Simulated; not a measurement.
# Ni2LiSn, PBE0: a self-consistent calculation at fixed positions

Program: an electronic-structure code (development build), plane waves with its own PAW datasets. The cell is strained, with displaced atoms. It was generated, and needn't be a real material.

## Input

Lengths are in Å, energies in eV and positions fractional. Keys for the starting density, mixing and convergence are left out.

```yaml
crystal:
  lattice:
    - [0.10879, 3.045685, 2.994605]
    - [3.017927, 0.099316, 3.004079]
    - [3.031869, 3.069101, 0.085373]
  atoms:
    - { symbol: Ni, position: [0.244899, 0.257792, 0.246138], spin: 2.0 }
    - { symbol: Ni, position: [0.763416, 0.760036, 0.74184], spin: 2.0 }
    - { symbol: Li, position: [0.502411, 0.506459, 0.496883], spin: 0.0 }
    - { symbol: Sn, position: [0.999728, 0.000285, 0.012821], spin: 0.0 }
kpoints:
  mp_grid: { grid: [5, 5, 5], shift: [0, 0, 0] }
magnetization:
  spin_polarized: true
scf:
  occupations: { method: methfessel_paxton, width: 0.0135 }
hamiltonian:
  pseudopotentials: { kind: paw }
  xc: pbe0
basis:
  ecutwfc: 420
```

## Result

- Free energy: -17909.1490 eV per cell, -4477.2873 eV per atom (its zero depends on the PAW datasets)
- Energy extrapolated to zero smearing: -17909.1490 eV per cell
- Valence electrons: 53
- k-points at the start of the run: 63
- Spin: collinear
- Total spin moment of the cell: about 1.3 μB

Electrons near each atom are the smooth valence density's integral over a sphere (radii in Å: Ni 1.38, Li 1.40, Sn 1.40). The spheres may overlap, only waves up to 11 Å⁻¹ are summed, and the values aren't ionic charges. The spin moments are the program's own, from other spheres that don't overlap.

| Atom | Electrons | Spin moment, μB |
|---|---|---|
| Ni 1 | 17.73 | 0.72 |
| Ni 2 | 17.74 | 0.71 |
| Li 3 | 3.29 | -0.01 |
| Sn 4 | 12.66 | 0.01 |

Long-wave Fourier components of the smooth valence density, as its integral over the cell times exp(-iG·r), in electrons:

| h k l | d, Å | Re | Im |
|---|---|---|---|
| 1 1 1 | 3.552 | 5.65 | -0.61 |
| 0 0 1 | 3.418 | 6.57 | -0.79 |
| 0 1 0 | 3.399 | 7.16 | 0.06 |
| 1 0 0 | 3.383 | 8.62 | 0.00 |
| 1 0 1 | 3.005 | -17.3 | -0.96 |
| 0 1 1 | 2.967 | -17.2 | -0.21 |
| 1 1 0 | 2.955 | -17.0 | 2.12 |
| 1 1 2 | 2.156 | 29.5 | -1.09 |
| 2 1 1 | 2.133 | 29.1 | -2.07 |
| 1 2 1 | 2.127 | 29.1 | -2.79 |
| 0 1 -1 | 2.082 | 28.6 | -1.69 |
| 1 -1 0 | 2.070 | 28.5 | 0.70 |
| 1 0 -1 | 2.062 | 28.3 | -0.98 |
| 2 1 2 | 1.846 | 5.06 | -0.76 |

This state isn't known to be the ground state.
